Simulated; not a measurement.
# La4Yb2, r2SCAN: a self-consistent calculation at fixed positions

Program: an electronic-structure code (development build), plane waves with its own PAW datasets. The cell is a known structure type with other elements put in, at an estimated volume. It was generated, and needn't be a real material.

## Input

Lengths are in Å, energies in eV and positions fractional. Keys for the starting density, mixing and convergence are left out.

```yaml
crystal:
  lattice:
    - [0.0, 4.563822, 4.563822]
    - [4.563822, 0.0, 4.563822]
    - [4.563822, 4.563822, 0.0]
  atoms:
    - { symbol: La, position: [0.625, 0.625, 0.625] }
    - { symbol: La, position: [0.125, 0.625, 0.625] }
    - { symbol: La, position: [0.625, 0.625, 0.125] }
    - { symbol: La, position: [0.625, 0.125, 0.625] }
    - { symbol: Yb, position: [0.0, 0.0, 0.0] }
    - { symbol: Yb, position: [0.25, 0.25, 0.25] }
kpoints:
  mp_grid: { grid: [4, 4, 4], shift: [0.0, 0.0, 0.0] }
magnetization:
  spin_polarized: false
scf:
  occupations: { method: fermi_dirac }
  lower_state_search: standard
hamiltonian:
  pseudopotentials: { kind: paw }
  xc: r2scan
basis:
  ecutwfc: 500
```

## Result

- Free energy: -52668.8206 eV per cell, -8778.1368 eV per atom (its zero depends on the PAW datasets)
- Energy extrapolated to zero smearing: -52668.6225 eV per cell
- Valence electrons: 92
- k-points at the start of the run: 8
- Spin: not polarised

Electrons near each atom are the smooth valence density's integral over a sphere (radii in Å: La 1.40, Yb 1.40). The spheres may overlap, only waves up to 11 Å⁻¹ are summed, and the values aren't ionic charges.

| Atom | Electrons |
|---|---|
| La 1 | 8.49 |
| La 2 | 8.49 |
| La 3 | 8.49 |
| La 4 | 8.49 |
| Yb 5 | 21.97 |
| Yb 6 | 21.97 |

Long-wave Fourier components of the smooth valence density, as its integral over the cell times exp(-iG·r), in electrons:

| h k l | d, Å | Re | Im |
|---|---|---|---|
| 0 0 1 | 5.270 | 9.85 | -9.85 |
| 0 1 0 | 5.270 | 9.85 | -9.85 |
| 1 0 0 | 5.270 | 9.85 | -9.85 |
| 1 1 1 | 5.270 | 9.85 | 9.85 |
| 1 2 1 | 3.227 | 34.4 | 0.00 |
| 2 1 1 | 3.227 | 34.4 | 0.00 |
| 0 1 -1 | 3.227 | 34.4 | 0.00 |
| 1 0 -1 | 3.227 | 34.4 | 0.00 |
| 1 1 2 | 3.227 | 34.4 | 0.00 |
| 1 -1 0 | 3.227 | 34.4 | 0.00 |
| 0 1 2 | 2.752 | 20.2 | 20.2 |
| 0 2 1 | 2.752 | 20.2 | 20.2 |
| 1 0 2 | 2.752 | 20.2 | 20.2 |
| 1 1 -1 | 2.752 | 20.2 | -20.2 |

This state isn't known to be the ground state.
